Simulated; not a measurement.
# F6K2Zr, a composed functional: a self-consistent calculation at fixed positions

Program: an electronic-structure code (development build), plane waves with its own PAW datasets. The cell is a known structure type with other elements put in, then strained and with its atoms displaced. It was generated, and needn't be a real material.

## Input

Lengths are in Å, energies in eV and positions fractional. Keys for the starting density, mixing and convergence are left out.

```yaml
crystal:
  lattice:
    - [5.949392, 0.027668, -0.059479]
    - [-2.950735, 5.075166, 0.050301]
    - [-0.046541, 0.018577, 4.563926]
  atoms:
    - { symbol: F, position: [0.194918, 0.848414, 0.276125] }
    - { symbol: F, position: [0.193861, 0.316993, 0.245184] }
    - { symbol: F, position: [0.684939, 0.813797, 0.263777] }
    - { symbol: F, position: [0.812707, 0.166837, 0.846139] }
    - { symbol: F, position: [0.309831, 0.13371, 0.767794] }
    - { symbol: F, position: [0.844943, 0.655054, 0.827198] }
    - { symbol: K, position: [0.320558, 0.653776, 0.705512] }
    - { symbol: K, position: [0.650449, 0.365442, 0.297464] }
    - { symbol: Zr, position: [0.953036, 0.983906, 0.996538] }
kpoints:
  mp_grid: { grid: [2, 2, 3], shift: [0, 0, 0] }
magnetization:
  spin_polarized: false
scf:
  occupations: { method: fermi_dirac, width: 0.0332 }
hamiltonian:
  pseudopotentials: { kind: paw }
  xc: { preset: r2scan0, exx: 0.29 }
basis:
  ecutwfc: 500
```

## Result

The hybrid ran on the mesh above. Its free energy and density were then corrected to a 4×4×4 mesh, by adding the change that an r2SCAN run showed between the two meshes.

- Free energy: -12148.4942 eV per cell, -1349.8327 eV per atom (its zero depends on the PAW datasets)
- Valence electrons: 72
- k-points at the start of the run: 8
- Spin: not polarised

Electrons near each atom are the smooth valence density's integral over a sphere (radii in Å: F 0.96, K 1.40, Zr 1.40). The spheres may overlap, only waves up to 11 Å⁻¹ are summed, and the values aren't ionic charges.

| Atom | Electrons |
|---|---|
| F 1 | 6.75 |
| F 2 | 6.78 |
| F 3 | 6.85 |
| F 4 | 6.89 |
| F 5 | 6.76 |
| F 6 | 6.84 |
| K 7 | 7.82 |
| K 8 | 7.84 |
| Zr 9 | 11.02 |

Long-wave Fourier components of the smooth valence density, as its integral over the cell times exp(-iG·r), in electrons:

| h k l | d, Å | Re | Im |
|---|---|---|---|
| 1 0 0 | 5.157 | 6.85 | 0.60 |
| 1 -1 0 | 5.114 | 10.3 | -2.16 |
| 0 1 0 | 5.089 | 7.64 | 1.64 |
| 0 0 1 | 4.563 | 10.3 | -1.78 |
| 1 -1 -1 | 3.442 | 7.36 | 6.33 |
| 1 0 -1 | 3.440 | 10.2 | 5.19 |
| 0 1 1 | 3.411 | 8.83 | -1.12 |
| 1 0 1 | 3.395 | 10.6 | 8.82 |
| 0 1 -1 | 3.383 | 7.55 | -2.69 |
| 1 -1 1 | 3.369 | 7.06 | -3.03 |
| 2 -1 0 | 2.974 | 3.67 | 2.94 |
| 1 1 0 | 2.959 | 4.20 | 0.14 |
| 1 -2 0 | 2.935 | 3.87 | 1.58 |
| 2 0 0 | 2.578 | -20.5 | 3.52 |

This state isn't known to be the ground state.
